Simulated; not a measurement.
# NTh, RPBE: a self-consistent calculation at fixed positions

Program: an electronic-structure code (development build), plane waves with its own PAW datasets. The cell is a known structure type with other elements put in, then strained and with its atoms displaced. It was generated, and needn't be a real material.

## Input

Lengths are in Å, energies in eV and positions fractional. Keys for the starting density, mixing and convergence are left out.

```yaml
crystal:
  lattice:
    - [0.024906, 2.670321, 2.674349]
    - [2.660201, 0.027594, 2.671661]
    - [2.663768, 2.671201, 0.024026]
  atoms:
    - { symbol: "N", position: [0.509584, 0.459464, 0.565585] }
    - { symbol: Th, position: [0.089023, 0.986891, 0.929708] }
kpoints:
  mp_grid: { grid: [6, 6, 6], shift: [0.5, 0.5, 0.5] }
magnetization:
  spin_polarized: false
scf:
  occupations: { method: cold, width: 0.0582 }
  lower_state_search: "off"
hamiltonian:
  pseudopotentials: { kind: paw }
  xc: rpbe
basis:
  ecutwfc: 420
```

## Result

- Free energy: -13639.8767 eV per cell, -6819.9383 eV per atom (its zero depends on the PAW datasets)
- Energy extrapolated to zero smearing: -13639.8764 eV per cell
- Valence electrons: 17
- k-points at the start of the run: 108
- Spin: not polarised

Electrons near each atom are the smooth valence density's integral over a sphere (radii in Å: N 1.02, Th 1.40). The spheres may overlap, only waves up to 11 Å⁻¹ are summed, and the values aren't ionic charges.

| Atom | Electrons |
|---|---|
| N 1 | 4.81 |
| Th 2 | 8.66 |

Long-wave Fourier components of the smooth valence density, as its integral over the cell times exp(-iG·r), in electrons:

| h k l | d, Å | Re | Im |
|---|---|---|---|
| 1 1 1 | 3.096 | 0.61 | 0.63 |
| 0 0 1 | 3.059 | 0.39 | 3.15 |
| 1 0 0 | 3.058 | -0.14 | -1.93 |
| 0 1 0 | 3.054 | 0.56 | -0.56 |
| 1 1 0 | 2.661 | 5.66 | -0.72 |
| 1 0 1 | 2.657 | 5.67 | -1.77 |
| 0 1 1 | 2.649 | 5.58 | 0.95 |
| 2 1 1 | 1.889 | 2.36 | -0.90 |
| 1 1 2 | 1.886 | 2.13 | -0.80 |
| 1 2 1 | 1.885 | 2.51 | 0.10 |
| 0 1 -1 | 1.871 | 2.04 | 0.88 |
| 1 0 -1 | 1.870 | 2.03 | 0.07 |
| 1 -1 0 | 1.866 | 2.21 | -0.94 |
| 2 2 1 | 1.613 | -1.13 | -0.02 |

This state isn't known to be the ground state.
